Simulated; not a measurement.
# PrInPd2, PBE: a self-consistent calculation at fixed positions

Program: an electronic-structure code (development build), plane waves with its own PAW datasets. The cell is a known structure type with other elements put in, at an estimated volume. It was generated, and needn't be a real material.

## Input

Lengths are in Å, energies in eV and positions fractional. Keys for the starting density, mixing and convergence are left out.

```yaml
crystal:
  lattice:
    - [0.0, 3.42925087, 3.42925087]
    - [3.42925087, 0.0, 3.42925087]
    - [3.42925087, 3.42925087, 0.0]
  atoms:
    - { symbol: Pr, position: [0.5, 0.5, 0.5] }
    - { symbol: In, position: [0.0, 0.0, 0.0] }
    - { symbol: Pd, position: [0.25, 0.25, 0.25] }
    - { symbol: Pd, position: [0.75, 0.75, 0.75] }
kpoints:
  mp_grid: { grid: [5, 5, 5], shift: [0.0, 0.0, 0.0] }
magnetization:
  spin_polarized: true
scf:
  occupations: { method: tetrahedron }
hamiltonian:
  pseudopotentials: { kind: paw }
  xc: pbe
basis:
  ecutwfc: 420
```

## Result

- Free energy: -26480.7638 eV per cell, -6620.1910 eV per atom (its zero depends on the PAW datasets)
- Valence electrons: 62
- k-points at the start of the run: 63 (the crystal's symmetry wasn't imposed)
- Spin: collinear
- Total spin moment of the cell: about 2.3 μB

Electrons near each atom are the smooth valence density's integral over a sphere (radii in Å: Pr 1.40, In 1.40, Pd 1.40). The spheres may overlap, only waves up to 11 Å⁻¹ are summed, and the values aren't ionic charges. The spin moments are the program's own, from other spheres that don't overlap.

| Atom | Electrons | Spin moment, μB |
|---|---|---|
| Pr 1 | 10.54 | 2.02 |
| In 2 | 11.51 | 0.03 |
| Pd 3 | 17.29 | 0.01 |
| Pd 4 | 17.29 | 0.01 |

Long-wave Fourier components of the smooth valence density, as the integral over the cell of the density times exp(-iG·r), in electrons:

| h k l | d, Å | Re | Im |
|---|---|---|---|
| 0 1 0 | 3.960 | 1.52 | 0.00 |
| 1 0 0 | 3.960 | 1.52 | 0.00 |
| 1 1 1 | 3.960 | 1.52 | 0.00 |
| 0 0 1 | 3.960 | 1.52 | 0.00 |
| 0 1 1 | 3.429 | -10.6 | 0.00 |
| 1 0 1 | 3.429 | -10.6 | 0.00 |
| 1 1 0 | 3.429 | -10.6 | 0.00 |
| 1 1 2 | 2.425 | 29.0 | 0.00 |
| 1 2 1 | 2.425 | 29.0 | 0.00 |
| 1 -1 0 | 2.425 | 29.0 | 0.00 |
| 2 1 1 | 2.425 | 29.0 | 0.00 |
| 0 1 -1 | 2.425 | 29.0 | 0.00 |
| 1 0 -1 | 2.425 | 29.0 | 0.00 |
| 0 1 2 | 2.068 | 2.29 | 0.00 |

This state isn't known to be the ground state. An open f shell has many self-consistent states, and a run often ends in a higher one.
